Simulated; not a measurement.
# Ru4Lu2, a composed functional: a self-consistent calculation at fixed positions

Program: an electronic-structure code (development build), plane waves with its own PAW datasets. The cell is a known structure type with other elements put in, then strained and with its atoms displaced. It was generated, and needn't be a real material.

## Input

Lengths are in Å, energies in eV and positions fractional. Keys for the starting density, mixing and convergence are left out.

```yaml
crystal:
  lattice:
    - [-0.068982, 3.563352, 3.622403]
    - [3.671687, -0.047533, 3.600954]
    - [3.72652, 3.596735, -0.102366]
  atoms:
    - { symbol: Ru, position: [0.629813, 0.635351, 0.623851] }
    - { symbol: Ru, position: [0.110996, 0.643877, 0.623452] }
    - { symbol: Ru, position: [0.599928, 0.66045, 0.115705] }
    - { symbol: Ru, position: [0.65717, 0.115658, 0.609403] }
    - { symbol: Lu, position: [0.977859, 0.012907, 0.024024] }
    - { symbol: Lu, position: [0.23351, 0.240592, 0.268123] }
kpoints:
  mp_grid: { grid: [4, 4, 4], shift: [0.5, 0.0, 0.0] }
magnetization:
  spin_polarized: false
scf:
  occupations: { method: methfessel_paxton, width: 0.0385 }
  lower_state_search: "off"
hamiltonian:
  pseudopotentials: { kind: paw }
  xc: { exchange: { rpbe: 0.17, b88: 0.83 }, correlation: pbe }
basis:
  ecutwfc: 420
```

## Result

- Free energy: -53102.3951 eV per cell, -8850.3992 eV per atom (its zero depends on the PAW datasets)
- Energy extrapolated to zero smearing: -53102.3950 eV per cell
- Valence electrons: 114
- k-points at the start of the run: 32
- Spin: not polarised

Electrons near each atom are the smooth valence density's integral over a sphere (radii in Å: Ru 1.40, Lu 1.40). The spheres may overlap, only waves up to 11 Å⁻¹ are summed, and the values aren't ionic charges.

| Atom | Electrons |
|---|---|
| Ru 1 | 15.49 |
| Ru 2 | 15.51 |
| Ru 3 | 15.43 |
| Ru 4 | 15.52 |
| Lu 5 | 23.12 |
| Lu 6 | 23.10 |

Long-wave Fourier components of the smooth valence density, as the integral over the cell of the density times exp(-iG·r), in electrons:

| h k l | d, Å | Re | Im |
|---|---|---|---|
| 0 0 1 | 4.305 | -0.13 | -6.37 |
| 1 0 0 | 4.252 | 6.49 | 1.18 |
| 0 1 0 | 4.223 | 8.36 | -0.77 |
| 1 1 1 | 4.149 | 1.97 | 0.89 |
| 0 1 1 | 3.732 | -2.31 | -3.57 |
| 1 1 0 | 3.661 | 0.38 | -2.03 |
| 1 0 1 | 3.603 | -4.93 | -0.25 |
| 1 0 -1 | 2.658 | 30.4 | 3.62 |
| 1 -1 0 | 2.598 | 30.7 | 7.94 |
| 0 1 -1 | 2.597 | 31.1 | 4.76 |
| 1 1 2 | 2.586 | 30.6 | -4.19 |
| 1 2 1 | 2.571 | 30.5 | -2.89 |
| 2 1 1 | 2.540 | 30.2 | 2.69 |
| 0 1 2 | 2.262 | 27.9 | 16.1 |

This state isn't known to be the ground state.
